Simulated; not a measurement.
# Tb2O4, PBE +U: a self-consistent calculation at fixed positions

Program: an electronic-structure code (development build), plane waves with its own PAW datasets. The cell is a known structure type with other elements put in, at an estimated volume. It was generated, and needn't be a real material.

## Input

Lengths are in Å, energies in eV and positions fractional. Keys for the starting density, mixing and convergence are left out.

```yaml
crystal:
  lattice:
    - [2.52794064, 2.52794064, 0.0]
    - [-2.52794064, 2.52794064, 0.0]
    - [0.0, 0.0, 5.05588129]
  atoms:
    - { symbol: Tb, position: [0.0, 0.0, 0.0], spin: -4.0 }
    - { symbol: Tb, position: [0.5, 0.5, 0.5], spin: 4.0 }
    - { symbol: O, position: [0.5, 0.0, 0.25] }
    - { symbol: O, position: [0.0, 0.5, 0.75] }
    - { symbol: O, position: [0.5, 0.0, 0.75] }
    - { symbol: O, position: [0.0, 0.5, 0.25] }
kpoints:
  mp_grid: { grid: [5, 5, 4], shift: [0.5, 0.5, 0.0] }
magnetization:
  spin_polarized: true
scf:
  occupations: { method: gaussian, width: 0.0589 }
  lower_state_search: "off"
hamiltonian:
  pseudopotentials: { kind: paw }
  xc: pbe
  hubbard:
    projectors: all-electron-ortho-atomic
    sites: [{ species: Tb, l: f, u_eff: 5.15 }]
basis:
  ecutwfc: 420
```

## Result

- Free energy: -22161.4132 eV per cell, -3693.5689 eV per atom (its zero depends on the PAW datasets)
- Valence electrons: 62
- Spin: collinear
- Total spin moment of the cell: about 0.0 μB

Electrons near each atom are the smooth valence density's integral over a sphere (radii in Å: Tb 1.40, O 0.95). The spheres may overlap, only waves up to 11 Å⁻¹ are summed, and the values aren't ionic charges. The spin moments are the program's own, from other spheres that don't overlap.

| Atom | Electrons | Spin moment, μB |
|---|---|---|
| Tb 1 | 17.18 | -6.44 |
| Tb 2 | 17.18 | 6.44 |
| O 3 | 5.82 | 0.00 |
| O 4 | 5.82 | 0.00 |
| O 5 | 5.82 | 0.00 |
| O 6 | 5.82 | 0.00 |

Long-wave Fourier components of the smooth valence density, as its integral over the cell times exp(-iG·r), in electrons:

| h k l | d, Å | Re | Im |
|---|---|---|---|
| 0 1 1 | 2.919 | 22.3 | 0.00 |
| 0 1 -1 | 2.919 | 22.3 | 0.00 |
| 1 0 1 | 2.919 | 22.3 | 0.00 |
| 1 0 -1 | 2.919 | 22.3 | 0.00 |
| 0 0 2 | 2.528 | 3.48 | 0.00 |
| 1 1 0 | 2.528 | 3.49 | 0.00 |
| 1 -1 0 | 2.528 | 3.49 | 0.00 |
| 1 1 2 | 1.788 | 22.8 | 0.00 |
| 1 1 -2 | 1.788 | 22.8 | 0.00 |
| 1 -1 2 | 1.788 | 22.8 | 0.00 |
| 1 -1 -2 | 1.788 | 22.8 | 0.00 |
| 0 2 0 | 1.788 | 22.8 | 0.00 |
| 2 0 0 | 1.788 | 22.8 | 0.00 |
| 0 1 3 | 1.524 | 9.19 | 0.00 |

This state isn't known to be the ground state. An open f shell has many self-consistent states, and a run often ends in a higher one.
